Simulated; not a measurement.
# TaS2Pb, HSE06: a self-consistent calculation at fixed positions

Program: an electronic-structure code (development build), plane waves with its own PAW datasets. The cell is a known structure type with other elements put in, then strained and with its atoms displaced. It was generated, and needn't be a real material.

## Input

Lengths are in Å, energies in eV and positions fractional. Keys for the starting density, mixing and convergence are left out.

```yaml
crystal:
  lattice:
    - [3.394196, -0.000258, -0.014787]
    - [-1.697322, 2.966482, 0.004475]
    - [-0.040192, -0.00916, 9.033522]
  atoms:
    - { symbol: Ta, position: [0.30644, 0.664882, 0.504086] }
    - { symbol: S, position: [0.995435, 0.991416, 0.31084] }
    - { symbol: S, position: [0.989738, 0.992219, 0.69347] }
    - { symbol: Pb, position: [0.993246, 0.008267, 0.999238] }
kpoints:
  mp_grid: { grid: [5, 5, 1], shift: [0, 0, 0] }
magnetization:
  spin_polarized: false
scf:
  occupations: { method: fermi_dirac }
hamiltonian:
  pseudopotentials: { kind: paw }
  xc: hse06
basis:
  ecutwfc: 420
```

## Result

The hybrid ran on the mesh above. Its free energy and density were then corrected to a 6×6×2 mesh, by adding the change that a PBE run showed between the two meshes.

- Free energy: -23651.0072 eV per cell, -5912.7518 eV per atom (its zero depends on the PAW datasets)
- Valence electrons: 39
- k-points at the start of the run: 13
- Spin: not polarised

Electrons near each atom are the smooth valence density's integral over a sphere (radii in Å: Ta 1.40, S 1.32, Pb 1.40). The spheres may overlap, only waves up to 11 Å⁻¹ are summed, and the values aren't ionic charges.

| Atom | Electrons |
|---|---|
| Ta 1 | 10.91 |
| S 2 | 5.37 |
| S 3 | 5.40 |
| Pb 4 | 11.94 |

Long-wave Fourier components of the smooth valence density, as the integral over the cell of the density times exp(-iG·r), in electrons:

| h k l | d, Å | Re | Im |
|---|---|---|---|
| 0 0 1 | 9.033 | -3.00 | 0.41 |
| 0 0 2 | 4.517 | 13.2 | -0.20 |
| 0 0 3 | 3.011 | 5.90 | 0.41 |
| 0 1 0 | 2.966 | 9.19 | 5.32 |
| 1 -1 0 | 2.946 | 8.32 | 5.51 |
| 1 0 0 | 2.946 | 10.1 | -5.34 |
| 0 1 -1 | 2.820 | 8.44 | -5.52 |
| 0 1 1 | 2.817 | 8.19 | -5.55 |
| 1 0 -1 | 2.808 | 7.27 | 5.74 |
| 1 -1 -1 | 2.807 | 9.17 | -3.84 |
| 1 -1 1 | 2.796 | 8.72 | -3.90 |
| 1 0 1 | 2.794 | 7.36 | 5.70 |
| 0 1 -2 | 2.482 | 0.67 | 3.53 |
| 1 0 -2 | 2.477 | 1.89 | -4.70 |

This state isn't known to be the ground state.
